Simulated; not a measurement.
# O8W2Co2, PBE: a self-consistent calculation at fixed positions

Program: an electronic-structure code (development build), plane waves with its own PAW datasets. The cell is a slab in vacuum. It was generated, and needn't be a real material.

## Input

Lengths are in Å, energies in eV and positions fractional. Keys for the starting density, mixing and convergence are left out.

```yaml
crystal:
  lattice:
    - [5.775829, 0.0, 0.0]
    - [0.08255, 4.954518, 0.0]
    - [0.0, 0.0, 15.125686]
  atoms:
    - { symbol: O, position: [0.387366, 0.391778, 0.113007] }
    - { symbol: O, position: [0.408913, 0.123328, 0.260932] }
    - { symbol: O, position: [0.668032, 0.616139, 0.260728] }
    - { symbol: O, position: [0.624188, 0.896346, 0.108106] }
    - { symbol: W, position: [0.186469, 0.244836, 0.03072] }
    - { symbol: W, position: [0.831568, 0.753487, 0.031657] }
    - { symbol: O, position: [0.119306, 0.942372, 0.100173] }
    - { symbol: O, position: [0.137784, 0.584714, 0.27676] }
    - { symbol: O, position: [0.925436, 0.074317, 0.274089] }
    - { symbol: O, position: [0.899984, 0.430432, 0.100446] }
    - { symbol: Co, position: [0.696356, 0.246489, 0.187288] }
    - { symbol: Co, position: [0.343401, 0.769504, 0.188967] }
kpoints:
  mp_grid: { grid: [3, 4, 1], shift: [0.5, 0.0, 0.0] }
magnetization:
  spin_polarized: false
scf:
  occupations: { method: fermi_dirac }
  lower_state_search: "off"
hamiltonian:
  pseudopotentials: { kind: paw }
  xc: pbe
basis:
  ecutwfc: 420
```

## Result

- Free energy: -35537.5076 eV per cell, -2961.4590 eV per atom (its zero depends on the PAW datasets)
- Energy extrapolated to zero smearing: -35537.1617 eV per cell
- Valence electrons: 110
- k-points at the start of the run: 7
- Spin: not polarised

Electrons near each atom are the smooth valence density's integral over a sphere (radii in Å: O 0.95, W 1.40, Co 1.39). The spheres may overlap, only waves up to 11 Å⁻¹ are summed, and the values aren't ionic charges.

| Atom | Electrons |
|---|---|
| O 1 | 5.62 |
| O 2 | 5.28 |
| O 3 | 5.23 |
| O 4 | 5.70 |
| W 5 | 12.62 |
| W 6 | 12.62 |
| O 7 | 5.67 |
| O 8 | 5.19 |
| O 9 | 5.19 |
| O 10 | 5.65 |
| Co 11 | 16.46 |
| Co 12 | 16.38 |

Long-wave Fourier components of the smooth valence density, as its integral over the cell times exp(-iG·r), in electrons:

| h k l | d, Å | Re | Im |
|---|---|---|---|
| 0 0 1 | 15.126 | 54.9 | -74.5 |
| 0 0 2 | 7.563 | -16.8 | -48.6 |
| 1 0 0 | 5.775 | -1.94 | 1.03 |
| 1 0 1 | 5.395 | 5.74 | 9.92 |
| 1 0 -1 | 5.395 | 2.99 | -9.32 |
| 0 0 3 | 5.042 | -11.2 | 0.21 |
| 0 1 0 | 4.955 | 2.95 | -0.47 |
| 0 1 1 | 4.708 | 1.42 | -2.68 |
| 0 1 -1 | 4.708 | 1.93 | 1.51 |
| 1 0 2 | 4.590 | 19.2 | 5.45 |
| 1 0 -2 | 4.590 | 16.5 | -8.56 |
| 0 1 2 | 4.144 | -1.52 | -2.05 |
| 0 1 -2 | 4.144 | 0.12 | 1.68 |
| 1 0 3 | 3.798 | 20.2 | -12.0 |

This state isn't known to be the ground state.
